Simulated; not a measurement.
# CsIO3, r2SCAN: a self-consistent calculation at fixed positions

Program: an electronic-structure code (development build), plane waves with its own PAW datasets. The cell matches entry 1010900 of the Crystallography Open Database, at 1.034 times its volume per atom.

## Input

Lengths are in Å, energies in eV and positions fractional. Keys for the starting density, mixing and convergence are left out.

```yaml
crystal:
  lattice:
    - [4.714127, 0.0, 0.0]
    - [0.0, 4.714127, 0.0]
    - [0.0, 0.0, 4.714127]
  atoms:
    - { symbol: Cs, position: [0.0, 0.0, 0.0] }
    - { symbol: I, position: [0.5, 0.5, 0.5] }
    - { symbol: O, position: [0.0, 0.0, 0.5] }
    - { symbol: O, position: [0.5, 0.0, 0.0] }
    - { symbol: O, position: [0.0, 0.5, 0.0] }
kpoints:
  mp_grid: { grid: [4, 4, 4], shift: [0.0, 0.0, 0.0] }
magnetization:
  spin_polarized: false
scf:
  occupations: { method: fermi_dirac, width: 0.0172 }
  lower_state_search: "off"
hamiltonian:
  pseudopotentials: { kind: paw }
  xc: r2scan
basis:
  ecutwfc: 500
```

## Result

- Free energy: -14905.7873 eV per cell, -2981.1575 eV per atom (its zero depends on the PAW datasets)
- Energy extrapolated to zero smearing: -14905.7861 eV per cell
- Valence electrons: 44
- k-points at the start of the run: 10
- Spin: not polarised

Electrons near each atom are the smooth valence density's integral over a sphere (radii in Å: Cs 1.40, I 1.40, O 0.95). The spheres may overlap, only waves up to 11 Å⁻¹ are summed, and the values aren't ionic charges.

| Atom | Electrons |
|---|---|
| Cs 1 | 6.66 |
| I 2 | 14.71 |
| O 3 | 5.35 |
| O 4 | 5.35 |
| O 5 | 5.35 |

Long-wave Fourier components of the smooth valence density, as its integral over the cell times exp(-iG·r), in electrons:

| h k l | d, Å | Re | Im |
|---|---|---|---|
| 0 0 1 | 4.714 | -2.56 | 0.00 |
| 0 1 0 | 4.714 | -2.56 | 0.00 |
| 1 0 0 | 4.714 | -2.56 | 0.00 |
| 0 1 1 | 3.333 | 9.58 | 0.00 |
| 0 1 -1 | 3.333 | 9.58 | 0.00 |
| 1 0 1 | 3.333 | 9.58 | 0.00 |
| 1 0 -1 | 3.333 | 9.58 | 0.00 |
| 1 1 0 | 3.333 | 9.58 | 0.00 |
| 1 -1 0 | 3.333 | 9.58 | 0.00 |
| 1 1 1 | 2.722 | -19.1 | 0.00 |
| 1 1 -1 | 2.722 | -19.1 | 0.00 |
| 1 -1 1 | 2.722 | -19.1 | 0.00 |
| 1 -1 -1 | 2.722 | -19.1 | 0.00 |
| 0 0 2 | 2.357 | 20.1 | 0.00 |

This state isn't known to be the ground state.
